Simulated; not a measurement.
# S4Sr2, LDA with spin-orbit coupling: a self-consistent calculation at fixed positions

Program: an electronic-structure code (development build), plane waves with its own PAW datasets. The cell matches entry 2107167 of the Crystallography Open Database, at 1.002 times its volume per atom.

## Input

Lengths are in Å, energies in eV and positions fractional. Keys for the starting density, mixing and convergence are left out.

```yaml
crystal:
  lattice:
    - [-3.04980521, 3.04980521, 3.81088048]
    - [3.04980521, -3.04980521, 3.81088048]
    - [3.04980521, 3.04980521, -3.81088048]
  atoms:
    - { symbol: S, position: [0.622, 0.122, 0.744] }
    - { symbol: S, position: [0.122, 0.378, 0.5] }
    - { symbol: S, position: [0.378, 0.878, 0.256] }
    - { symbol: S, position: [0.878, 0.622, 0.5] }
    - { symbol: Sr, position: [0.25, 0.25, 0.0] }
    - { symbol: Sr, position: [0.75, 0.75, 0.0] }
kpoints:
  mp_grid: { grid: [4, 4, 4], shift: [0.5, 0.5, 0.5] }
magnetization:
  noncollinear: true
  spin_orbit: true
scf:
  occupations: { method: fermi_dirac }
hamiltonian:
  pseudopotentials: { kind: paw_fr }
  xc: lda
basis:
  ecutwfc: 420
```

## Result

- Free energy: -10376.8503 eV per cell, -1729.4751 eV per atom (its zero depends on the PAW datasets)
- Energy extrapolated to zero smearing: -10376.8502 eV per cell
- Valence electrons: 44
- k-points at the start of the run: 64 (the crystal's symmetry wasn't imposed)
- Spin: spinor wavefunctions, with every site's spin moment under 0.01 μB

Electrons near each atom are the smooth valence density's integral over a sphere (radii in Å: S 1.32, Sr 1.40). The spheres may overlap, only waves up to 11 Å⁻¹ are summed, and the values aren't ionic charges.

| Atom | Electrons |
|---|---|
| S 1 | 5.38 |
| S 2 | 5.38 |
| S 3 | 5.38 |
| S 4 | 5.38 |
| Sr 5 | 8.05 |
| Sr 6 | 8.05 |

Long-wave Fourier components of the smooth valence density, as its integral over the cell times exp(-iG·r), in electrons:

| h k l | d, Å | Re | Im |
|---|---|---|---|
| 1 -1 0 | 4.313 | 4.69 | 0.00 |
| 0 0 1 | 4.313 | 4.69 | 0.00 |
| 1 1 -1 | 3.811 | 2.55 | 0.00 |
| 1 -1 -1 | 3.050 | 9.75 | 0.00 |
| 1 -1 1 | 3.050 | 9.75 | 0.00 |
| 0 2 -1 | 2.856 | -13.4 | 0.00 |
| 1 1 0 | 2.856 | -13.4 | 0.00 |
| 2 0 -1 | 2.856 | -13.4 | 0.00 |
| 1 1 -2 | 2.856 | -13.4 | 0.00 |
| 0 1 1 | 2.568 | 5.44 | 0.00 |
| 1 -2 0 | 2.568 | -5.44 | 0.00 |
| 2 -1 -1 | 2.568 | -5.44 | 0.00 |
| 1 0 1 | 2.568 | -5.44 | 0.00 |
| 1 0 -2 | 2.568 | 5.44 | 0.00 |

This state isn't known to be the ground state.
